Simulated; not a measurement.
# O2, a composed functional: a self-consistent calculation at fixed positions

Program: an electronic-structure code (development build), plane waves with its own PAW datasets. The system is an isolated atom, molecule or cluster in a periodic box.

## Input

Lengths are in Å, energies in eV and positions fractional. Keys for the starting density, mixing and convergence are left out.

```yaml
crystal:
  lattice:
    - [11.5491, 0.0, 0.0]
    - [0.0, 11.644349, 0.0]
    - [0.0, 0.0, 12.135488]
  atoms:
    - { symbol: O, position: [0.018789, 0.76587, 0.088391] }
    - { symbol: O, position: [0.100818, 0.720753, 0.034693] }
kpoints:
  mp_grid: { grid: [1, 1, 1], shift: [0.0, 0.0, 0.0] }
magnetization:
  spin_polarized: false
scf:
  occupations: { method: fermi_dirac }
  lower_state_search: "off"
hamiltonian:
  pseudopotentials: { kind: paw }
  xc: { exchange: r2scan, correlation: pbesol }
basis:
  ecutwfc: 500
```

## Result

- Free energy: -1132.7205 eV per cell, -566.3603 eV per atom (its zero depends on the PAW datasets)
- Energy extrapolated to zero smearing: -1132.5819 eV per cell
- Valence electrons: 12
- k-points at the start of the run: 1
- Spin: not polarised

Electrons near each atom are the smooth valence density's integral over a sphere (radii in Å: O 0.95). The spheres may overlap, only waves up to 11 Å⁻¹ are summed, and the values aren't ionic charges.

| Atom | Electrons |
|---|---|
| O 1 | 5.74 |
| O 2 | 5.74 |

Long-wave Fourier components of the smooth valence density, as its integral over the cell times exp(-iG·r), in electrons:

| h k l | d, Å | Re | Im |
|---|---|---|---|
| 0 0 1 | 12.136 | 10.7 | -4.36 |
| 0 1 0 | 11.644 | -0.49 | 11.6 |
| 1 0 0 | 11.549 | 10.5 | -4.15 |
| 0 1 1 | 8.402 | 3.68 | 10.2 |
| 0 1 -1 | 8.402 | -4.75 | 10.4 |
| 1 0 1 | 8.366 | 8.23 | -7.87 |
| 1 0 -1 | 8.366 | 10.4 | 0.11 |
| 1 1 0 | 8.200 | 3.71 | 10.7 |
| 1 -1 0 | 8.200 | -4.26 | -9.60 |
| 1 1 1 | 6.794 | 7.35 | 8.38 |
| 1 1 -1 | 6.794 | -0.57 | 10.7 |
| 1 -1 1 | 6.794 | -7.82 | -7.53 |
| 1 -1 -1 | 6.794 | -0.29 | -9.37 |
| 0 0 2 | 6.068 | 7.40 | -7.22 |

This state isn't known to be the ground state.
